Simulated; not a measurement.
# Ce2Se2O8, PBE: a self-consistent calculation at fixed positions

Program: an electronic-structure code (development build), plane waves with its own PAW datasets. The cell is a known structure type with other elements put in, then strained and with its atoms displaced. It was generated, and needn't be a real material.

## Input

Lengths are in Å, energies in eV and positions fractional. Keys for the starting density, mixing and convergence are left out.

```yaml
crystal:
  lattice:
    - [-7.071088, 0.188274, -0.280759]
    - [0.219178, -3.700351, 3.420377]
    - [0.031119, 3.652486, 3.366748]
  atoms:
    - { symbol: Ce, position: [0.248192, 0.320013, 0.354347] }
    - { symbol: Ce, position: [0.771089, 0.664202, 0.648362] }
    - { symbol: Se, position: [0.733604, 0.173272, 0.18381] }
    - { symbol: Se, position: [0.264481, 0.862872, 0.861609] }
    - { symbol: O, position: [0.772734, 0.83814, 0.191638] }
    - { symbol: O, position: [0.73147, 0.174408, 0.83691] }
    - { symbol: O, position: [0.265278, 0.128248, 0.793101] }
    - { symbol: O, position: [0.255057, 0.792998, 0.128182] }
    - { symbol: O, position: [0.907508, 0.30353, 0.31079] }
    - { symbol: O, position: [0.592199, 0.295334, 0.33656] }
    - { symbol: O, position: [0.423031, 0.700068, 0.659901] }
    - { symbol: O, position: [0.067514, 0.728974, 0.689047] }
kpoints:
  mp_grid: { grid: [3, 4, 4], shift: [0.0, 0.0, 0.0] }
magnetization:
  spin_polarized: false
scf:
  occupations: { method: fermi_dirac }
  lower_state_search: "off"
hamiltonian:
  pseudopotentials: { kind: paw }
  xc: pbe
basis:
  ecutwfc: 420
```

## Result

- Free energy: -28616.6850 eV per cell, -2384.7237 eV per atom (its zero depends on the PAW datasets)
- Energy extrapolated to zero smearing: -28616.2892 eV per cell
- Valence electrons: 104
- k-points at the start of the run: 26
- Spin: not polarised

Electrons near each atom are the smooth valence density's integral over a sphere (radii in Å: Ce 1.40, Se 1.40, O 0.95). The spheres may overlap, only waves up to 11 Å⁻¹ are summed, and the values aren't ionic charges.

| Atom | Electrons |
|---|---|
| Ce 1 | 9.38 |
| Ce 2 | 9.43 |
| Se 3 | 19.98 |
| Se 4 | 20.53 |
| O 5 | 5.73 |
| O 6 | 5.72 |
| O 7 | 6.30 |
| O 8 | 6.30 |
| O 9 | 6.21 |
| O 10 | 6.28 |
| O 11 | 5.76 |
| O 12 | 5.90 |

Long-wave Fourier components of the smooth valence density, as its integral over the cell times exp(-iG·r), in electrons:

| h k l | d, Å | Re | Im |
|---|---|---|---|
| 1 0 0 | 7.049 | -1.88 | 1.25 |
| 0 1 0 | 5.007 | 12.1 | -0.65 |
| 0 0 1 | 4.951 | 4.34 | -1.01 |
| 1 -1 0 | 4.270 | -21.0 | -6.29 |
| 1 0 -1 | 4.092 | -21.2 | -3.21 |
| 1 0 1 | 4.012 | 19.5 | -4.04 |
| 1 1 0 | 3.917 | 17.8 | -0.67 |
| 0 1 -1 | 3.672 | 44.5 | 0.13 |
| 2 0 0 | 3.525 | -43.2 | 3.04 |
| 0 1 1 | 3.386 | -9.52 | 6.03 |
| 1 -1 1 | 3.328 | -0.36 | 0.28 |
| 1 1 -1 | 3.190 | -1.74 | 0.85 |
| 1 -1 -1 | 3.147 | -28.9 | -3.91 |
| 2 -1 0 | 3.014 | -11.6 | -3.13 |

This state isn't known to be the ground state.
